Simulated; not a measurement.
# NdRh2Ge2, a composed functional: a self-consistent calculation at fixed positions

Program: an electronic-structure code (development build), plane waves with its own PAW datasets. The cell matches entry 1526433 of the Crystallography Open Database, at 1.024 times its volume per atom.

## Input

Lengths are in Å, energies in eV and positions fractional. Keys for the starting density, mixing and convergence are left out.

```yaml
crystal:
  lattice:
    - [-2.0929594, 2.0929594, 5.22257122]
    - [2.0929594, -2.0929594, 5.22257122]
    - [2.0929594, 2.0929594, -5.22257122]
  atoms:
    - { symbol: Nd, position: [0.0, 0.0, 0.0] }
    - { symbol: Rh, position: [0.75, 0.25, 0.5] }
    - { symbol: Rh, position: [0.25, 0.75, 0.5] }
    - { symbol: Ge, position: [0.3755, 0.3755, 0.0] }
    - { symbol: Ge, position: [0.6245, 0.6245, 0.0] }
kpoints:
  mp_grid: { grid: [5, 5, 6], shift: [0.5, 0.5, 0.0] }
magnetization:
  spin_polarized: false
scf:
  occupations: { method: fermi_dirac, width: 0.1356 }
  lower_state_search: standard
hamiltonian:
  pseudopotentials: { kind: paw }
  xc: { exchange: r2scan, correlation: pbe }
basis:
  ecutwfc: 500
```

## Result

- Free energy: -28780.3945 eV per cell, -5756.0789 eV per atom (its zero depends on the PAW datasets)
- Energy extrapolated to zero smearing: -28780.1051 eV per cell
- Valence electrons: 76
- k-points at the start of the run: 76 (the crystal's symmetry wasn't imposed)
- Spin: not polarised

Electrons near each atom are the smooth valence density's integral over a sphere (radii in Å: Nd 1.40, Rh 1.40, Ge 1.40). The spheres may overlap, only waves up to 11 Å⁻¹ are summed, and the values aren't ionic charges.

| Atom | Electrons |
|---|---|
| Nd 1 | 11.48 |
| Rh 2 | 16.47 |
| Rh 3 | 16.47 |
| Ge 4 | 13.38 |
| Ge 5 | 13.38 |

Long-wave Fourier components of the smooth valence density, as its integral over the cell times exp(-iG·r), in electrons:

| h k l | d, Å | Re | Im |
|---|---|---|---|
| 1 1 -1 | 5.223 | -18.3 | 0.00 |
| 0 1 0 | 3.885 | -7.06 | 0.00 |
| 0 1 -1 | 3.885 | -7.05 | 0.00 |
| 1 0 0 | 3.885 | -7.05 | 0.00 |
| 1 0 -1 | 3.885 | -7.06 | 0.00 |
| 0 0 1 | 2.960 | 4.31 | 0.00 |
| 1 -1 0 | 2.960 | 4.31 | 0.00 |
| 1 2 -2 | 2.677 | 18.2 | 0.00 |
| 1 2 -1 | 2.677 | 18.2 | 0.00 |
| 2 1 -2 | 2.677 | 18.2 | 0.00 |
| 2 1 -1 | 2.677 | 18.2 | 0.00 |
| 2 2 -2 | 2.611 | 6.17 | 0.00 |
| 0 2 -1 | 2.575 | 23.9 | 0.00 |
| 1 1 0 | 2.575 | 23.9 | 0.00 |

This state isn't known to be the ground state.
